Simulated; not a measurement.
# Pd4Sb4Te4, PBE: a self-consistent calculation at fixed positions

Program: an electronic-structure code (development build), plane waves with its own PAW datasets. The cell is disordered. It was generated, and needn't be a real material.

## Input

Lengths are in Å, energies in eV and positions fractional. Keys for the starting density, mixing and convergence are left out.

```yaml
crystal:
  lattice:
    - [6.392035, -1.244418, 0.067826]
    - [-0.071348, 6.35098, -1.003062]
    - [-1.457914, 1.530026, 6.901066]
  atoms:
    - { symbol: Pd, position: [0.117193, 0.761677, 0.196196] }
    - { symbol: Pd, position: [0.942349, 0.130347, 0.240741] }
    - { symbol: Pd, position: [0.016048, 0.041172, 0.865066] }
    - { symbol: Pd, position: [0.509185, 0.102971, 0.255802] }
    - { symbol: Sb, position: [0.138375, 0.6627, 0.764866] }
    - { symbol: Sb, position: [0.574298, 0.996272, 0.899015] }
    - { symbol: Sb, position: [0.66489, 0.684689, 0.201427] }
    - { symbol: Sb, position: [0.274397, 0.016176, 0.542327] }
    - { symbol: Te, position: [0.665854, 0.820395, 0.574921] }
    - { symbol: Te, position: [0.260436, 0.40477, 0.081152] }
    - { symbol: Te, position: [0.288342, 0.465927, 0.482911] }
    - { symbol: Te, position: [0.759755, 0.399337, 0.548151] }
kpoints:
  mp_grid: { grid: [3, 3, 3], shift: [0.0, 0.0, 0.0] }
magnetization:
  spin_polarized: false
scf:
  occupations: { method: fermi_dirac }
  lower_state_search: "off"
hamiltonian:
  pseudopotentials: { kind: paw }
  xc: pbe
basis:
  ecutwfc: 420
```

## Result

- Free energy: -81746.1555 eV per cell, -6812.1796 eV per atom (its zero depends on the PAW datasets)
- Energy extrapolated to zero smearing: -81746.0468 eV per cell
- Valence electrons: 196
- k-points at the start of the run: 14
- Spin: not polarised

Electrons near each atom are the smooth valence density's integral over a sphere (radii in Å: Pd 1.40, Sb 1.40, Te 1.40). The spheres may overlap, only waves up to 11 Å⁻¹ are summed, and the values aren't ionic charges.

| Atom | Electrons |
|---|---|
| Pd 1 | 17.15 |
| Pd 2 | 17.16 |
| Pd 3 | 17.13 |
| Pd 4 | 17.23 |
| Sb 5 | 13.16 |
| Sb 6 | 13.11 |
| Sb 7 | 13.06 |
| Sb 8 | 13.16 |
| Te 9 | 14.14 |
| Te 10 | 14.16 |
| Te 11 | 14.13 |
| Te 12 | 14.08 |

Long-wave Fourier components of the smooth valence density, as its integral over the cell times exp(-iG·r), in electrons:

| h k l | d, Å | Re | Im |
|---|---|---|---|
| 0 0 1 | 7.025 | -8.05 | -22.0 |
| 0 1 0 | 6.298 | 24.6 | 5.93 |
| 1 0 0 | 6.221 | 4.98 | -13.0 |
| 1 0 -1 | 5.272 | 14.5 | -13.6 |
| 1 -1 0 | 4.925 | 0.13 | 11.5 |
| 0 1 1 | 4.730 | 5.21 | 2.98 |
| 0 1 -1 | 4.650 | 23.3 | -0.67 |
| 1 -1 -1 | 4.446 | 4.96 | 17.4 |
| 1 0 1 | 4.217 | 13.8 | -0.53 |
| 1 1 0 | 4.053 | -1.03 | 14.1 |
| 1 1 -1 | 3.732 | -1.30 | 17.2 |
| 1 -1 1 | 3.717 | 3.97 | 5.97 |
| 0 0 2 | 3.513 | -13.3 | -16.5 |
| 1 0 -2 | 3.397 | -19.3 | -11.1 |

This state isn't known to be the ground state.
